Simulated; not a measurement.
# ScAg, a composed functional: a self-consistent calculation at fixed positions

Program: an electronic-structure code (development build), plane waves with its own PAW datasets. The cell is a known structure type with other elements put in, at an estimated volume. It was generated, and needn't be a real material.

## Input

Lengths are in Å, energies in eV and positions fractional. Keys for the starting density, mixing and convergence are left out.

```yaml
crystal:
  lattice:
    - [3.520867, 0.0, 0.0]
    - [0.0, 3.520867, 0.0]
    - [0.0, 0.0, 3.520867]
  atoms:
    - { symbol: Sc, position: [0.5, 0.5, 0.5] }
    - { symbol: Ag, position: [0.0, 0.0, 0.0] }
kpoints:
  mp_grid: { grid: [5, 5, 5], shift: [0.0, 0.0, 0.0] }
magnetization:
  spin_polarized: false
scf:
  occupations: { method: fermi_dirac }
  lower_state_search: "off"
hamiltonian:
  pseudopotentials: { kind: paw }
  xc: { exchange: r2scan, correlation: pbe }
basis:
  ecutwfc: 500
```

## Result

- Free energy: -9744.3818 eV per cell, -4872.1909 eV per atom (its zero depends on the PAW datasets)
- Energy extrapolated to zero smearing: -9744.3587 eV per cell
- Valence electrons: 30
- k-points at the start of the run: 10
- Spin: not polarised

Electrons near each atom are the smooth valence density's integral over a sphere (radii in Å: Sc 1.40, Ag 1.40). The spheres may overlap, only waves up to 11 Å⁻¹ are summed, and the values aren't ionic charges.

| Atom | Electrons |
|---|---|
| Sc 1 | 9.30 |
| Ag 2 | 18.12 |

Long-wave Fourier components of the smooth valence density, as its integral over the cell times exp(-iG·r), in electrons:

| h k l | d, Å | Re | Im |
|---|---|---|---|
| 0 0 1 | 3.521 | 7.01 | 0.00 |
| 0 1 0 | 3.521 | 7.01 | 0.00 |
| 1 0 0 | 3.521 | 7.01 | 0.00 |
| 0 1 1 | 2.490 | 16.0 | 0.00 |
| 0 1 -1 | 2.490 | 16.0 | 0.00 |
| 1 0 1 | 2.490 | 16.0 | 0.00 |
| 1 0 -1 | 2.490 | 16.0 | 0.00 |
| 1 1 0 | 2.490 | 16.0 | 0.00 |
| 1 -1 0 | 2.490 | 16.0 | 0.00 |
| 1 1 1 | 2.033 | 4.24 | 0.00 |
| 1 1 -1 | 2.033 | 4.24 | 0.00 |
| 1 -1 1 | 2.033 | 4.24 | 0.00 |
| 1 -1 -1 | 2.033 | 4.24 | 0.00 |
| 0 0 2 | 1.760 | 10.2 | 0.00 |

This state isn't known to be the ground state.
